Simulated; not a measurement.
# Pd2K2O4, r2SCAN: a self-consistent calculation at fixed positions

Program: an electronic-structure code (development build), plane waves with its own PAW datasets. The cell is a known structure type with other elements put in, at an estimated volume. It was generated, and needn't be a real material.

## Input

Lengths are in Å, energies in eV and positions fractional. Keys for the starting density, mixing and convergence are left out.

```yaml
crystal:
  lattice:
    - [0.0, 3.877898, 3.877898]
    - [3.877898, 0.0, 3.877898]
    - [3.877898, 3.877898, 0.0]
  atoms:
    - { symbol: Pd, position: [0.125, 0.125, 0.125] }
    - { symbol: Pd, position: [0.875, 0.875, 0.875] }
    - { symbol: K, position: [0.375, 0.375, 0.375] }
    - { symbol: K, position: [0.625, 0.625, 0.625] }
    - { symbol: O, position: [0.0, 0.0, 0.0] }
    - { symbol: O, position: [0.5, 0.0, 0.0] }
    - { symbol: O, position: [0.0, 0.0, 0.5] }
    - { symbol: O, position: [0.0, 0.5, 0.0] }
kpoints:
  mp_grid: { grid: [4, 4, 4], shift: [0.0, 0.0, 0.0] }
magnetization:
  spin_polarized: false
scf:
  occupations: { method: fermi_dirac }
  lower_state_search: "off"
hamiltonian:
  pseudopotentials: { kind: paw }
  xc: r2scan
basis:
  ecutwfc: 500
```

## Result

- Free energy: -19313.1600 eV per cell, -2414.1450 eV per atom (its zero depends on the PAW datasets)
- Energy extrapolated to zero smearing: -19313.1210 eV per cell
- Valence electrons: 78
- k-points at the start of the run: 8
- Spin: not polarised

Electrons near each atom are the smooth valence density's integral over a sphere (radii in Å: Pd 1.40, K 1.40, O 0.95). The spheres may overlap, only waves up to 11 Å⁻¹ are summed, and the values aren't ionic charges.

| Atom | Electrons |
|---|---|
| Pd 1 | 20.40 |
| Pd 2 | 20.40 |
| K 3 | 7.83 |
| K 4 | 7.83 |
| O 5 | 6.15 |
| O 6 | 6.15 |
| O 7 | 6.15 |
| O 8 | 6.15 |

Long-wave Fourier components of the smooth valence density, as its integral over the cell times exp(-iG·r), in electrons:

| h k l | d, Å | Re | Im |
|---|---|---|---|
| 1 1 1 | 4.478 | -21.9 | 0.00 |
| 0 0 1 | 4.478 | 21.9 | 0.00 |
| 0 1 0 | 4.478 | 21.9 | 0.00 |
| 1 0 0 | 4.478 | 21.9 | 0.00 |
| 1 2 1 | 2.742 | -30.5 | 0.00 |
| 2 1 1 | 2.742 | -30.5 | 0.00 |
| 0 1 -1 | 2.742 | 30.5 | 0.00 |
| 1 0 -1 | 2.742 | 30.5 | 0.00 |
| 1 1 2 | 2.742 | -30.5 | 0.00 |
| 1 -1 0 | 2.742 | 30.5 | 0.00 |
| 0 1 2 | 2.338 | -0.06 | 0.00 |
| 0 2 1 | 2.338 | -0.06 | 0.00 |
| 1 0 2 | 2.338 | -0.06 | 0.00 |
| 1 2 0 | 2.338 | -0.06 | 0.00 |

This state isn't known to be the ground state.
